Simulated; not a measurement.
# Fe2K2I6, PBEsol: a self-consistent calculation at fixed positions

Program: an electronic-structure code (development build), plane waves with its own PAW datasets. The cell is disordered. It was generated, and needn't be a real material.

## Input

Lengths are in Å, energies in eV and positions fractional. Keys for the starting density, mixing and convergence are left out.

```yaml
crystal:
  lattice:
    - [6.790631, -0.82764, -0.504018]
    - [0.263349, 6.25587, -0.328525]
    - [0.045867, 0.479315, 7.507049]
  atoms:
    - { symbol: Fe, position: [0.382066, 0.856225, 0.123333] }
    - { symbol: Fe, position: [0.041239, 0.674505, 0.910191] }
    - { symbol: K, position: [0.544035, 0.897942, 0.699838] }
    - { symbol: K, position: [0.057134, 0.989466, 0.40796] }
    - { symbol: I, position: [0.068075, 0.485588, 0.560008] }
    - { symbol: I, position: [0.066456, 0.148161, 0.852225] }
    - { symbol: I, position: [0.33175, 0.383526, 0.192013] }
    - { symbol: I, position: [0.725054, 0.162729, 0.083558] }
    - { symbol: I, position: [0.742251, 0.627969, 0.174438] }
    - { symbol: I, position: [0.617426, 0.406731, 0.522357] }
kpoints:
  mp_grid: { grid: [3, 3, 3], shift: [0.5, 0.0, 0.5] }
magnetization:
  spin_polarized: false
scf:
  occupations: { method: fermi_dirac }
  lower_state_search: "off"
hamiltonian:
  pseudopotentials: { kind: paw }
  xc: pbesol
basis:
  ecutwfc: 420
```

## Result

- Free energy: -56517.9564 eV per cell, -5651.7956 eV per atom (its zero depends on the PAW datasets)
- Energy extrapolated to zero smearing: -56517.6099 eV per cell
- Valence electrons: 152
- k-points at the start of the run: 14
- Spin: not polarised

Electrons near each atom are the smooth valence density's integral over a sphere (radii in Å: Fe 1.40, K 1.40, I 1.40). The spheres may overlap, only waves up to 11 Å⁻¹ are summed, and the values aren't ionic charges.

| Atom | Electrons |
|---|---|
| Fe 1 | 15.00 |
| Fe 2 | 14.97 |
| K 3 | 7.82 |
| K 4 | 7.86 |
| I 5 | 15.10 |
| I 6 | 15.06 |
| I 7 | 15.04 |
| I 8 | 15.11 |
| I 9 | 15.08 |
| I 10 | 15.12 |

Long-wave Fourier components of the smooth valence density, as its integral over the cell times exp(-iG·r), in electrons:

| h k l | d, Å | Re | Im |
|---|---|---|---|
| 0 0 1 | 7.501 | 19.9 | -14.9 |
| 1 0 0 | 6.821 | 9.07 | 0.21 |
| 0 1 0 | 6.252 | -16.0 | -3.83 |
| 1 0 -1 | 5.244 | -3.41 | -27.7 |
| 1 0 1 | 4.870 | 7.28 | 23.7 |
| 0 1 1 | 4.817 | 22.5 | 16.1 |
| 1 -1 0 | 4.790 | -6.89 | -4.66 |
| 0 1 -1 | 4.789 | 18.3 | 3.61 |
| 1 1 0 | 4.447 | 0.10 | -3.00 |
| 1 -1 -1 | 4.145 | -2.00 | 16.7 |
| 1 -1 1 | 3.937 | -14.0 | -5.04 |
| 1 1 -1 | 3.902 | -2.04 | 7.39 |
| 1 1 1 | 3.753 | -0.33 | -4.12 |
| 0 0 2 | 3.751 | 10.2 | -27.2 |

This state isn't known to be the ground state.
